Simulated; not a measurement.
# Tl2S4Cr2Se, a composed functional +U: a self-consistent calculation at fixed positions

Program: an electronic-structure code (development build), plane waves with its own PAW datasets. The cell is a crystal's, with a point defect. It was generated, and needn't be a real material.

## Input

Lengths are in Å, energies in eV and positions fractional. Keys for the starting density, mixing and convergence are left out.

```yaml
crystal:
  lattice:
    - [5.725062, 3.379143, -0.157819]
    - [-1.88791, 3.343734, 0.014165]
    - [-2.075723, 1.03992, 7.894811]
  atoms:
    - { symbol: Tl, position: [0.088512, 0.769903, 0.496339] }
    - { symbol: Tl, position: [0.581818, 0.217365, 0.494878] }
    - { symbol: S, position: [0.196027, 0.400227, 0.198732] }
    - { symbol: S, position: [0.680109, 0.919042, 0.169772] }
    - { symbol: Cr, position: [0.967334, 0.983882, 0.98958] }
    - { symbol: Cr, position: [0.489621, 0.537458, 0.988364] }
    - { symbol: S, position: [0.319251, 0.067752, 0.824369] }
    - { symbol: S, position: [0.791921, 0.605826, 0.812677] }
    - { symbol: Se, position: [0.38358, 0.904267, 0.241318] }
kpoints:
  mp_grid: { grid: [3, 5, 3], shift: [0.5, 0.0, 0.0] }
magnetization:
  spin_polarized: false
scf:
  occupations: { method: fermi_dirac, width: 0.0136 }
  lower_state_search: "off"
hamiltonian:
  pseudopotentials: { kind: paw }
  xc: { exchange: r2scan, correlation: pbesol }
  hubbard:
    projectors: all-electron-ortho-atomic
    sites: [{ species: Cr, l: d, u_eff: 1.61 }]
basis:
  ecutwfc: 500
```

## Result

- Free energy: -38830.5505 eV per cell, -4314.5056 eV per atom (its zero depends on the PAW datasets)
- Energy extrapolated to zero smearing: -38830.5505 eV per cell
- Valence electrons: 94
- k-points at the start of the run: 23
- Spin: not polarised

Electrons near each atom are the smooth valence density's integral over a sphere (radii in Å: Tl 1.40, S 1.32, Cr 1.40, Se 1.40). The spheres may overlap, only waves up to 11 Å⁻¹ are summed, and the values aren't ionic charges.

| Atom | Electrons |
|---|---|
| Tl 1 | 11.15 |
| Tl 2 | 11.21 |
| S 3 | 5.55 |
| S 4 | 5.54 |
| Cr 5 | 12.84 |
| Cr 6 | 13.04 |
| S 7 | 5.32 |
| S 8 | 5.29 |
| Se 9 | 15.52 |

Eigenvalues of the Hubbard occupation matrices (for one spin):

- Cr 5 3d: 0.10 0.14 0.32 0.91 0.95
- Cr 6 3d: 0.10 0.18 0.26 0.92 0.95

Long-wave Fourier components of the smooth valence density, as its integral over the cell times exp(-iG·r), in electrons:

| h k l | d, Å | Re | Im |
|---|---|---|---|
| 0 0 1 | 7.855 | 12.3 | -13.5 |
| 1 0 0 | 6.533 | -12.5 | -8.15 |
| 1 0 -1 | 5.555 | 8.80 | -7.93 |
| 1 0 1 | 4.619 | -11.0 | 11.4 |
| 0 0 2 | 3.927 | 16.3 | 3.13 |
| 0 1 1 | 3.736 | 4.38 | -5.68 |
| 0 1 0 | 3.722 | 13.6 | 11.0 |
| 1 0 -2 | 3.681 | 8.87 | 8.95 |
| 1 1 0 | 3.327 | 13.8 | 2.96 |
| 1 -1 -1 | 3.278 | 18.8 | 3.38 |
| 2 0 0 | 3.267 | 18.3 | 3.01 |
| 2 0 -1 | 3.237 | 4.69 | 19.2 |
| 1 1 1 | 3.210 | 3.72 | -8.39 |
| 1 -1 0 | 3.149 | 1.86 | -9.63 |

A later search on this cell and these settings reached a state 48 meV per atom lower, so the state above isn't the ground state.
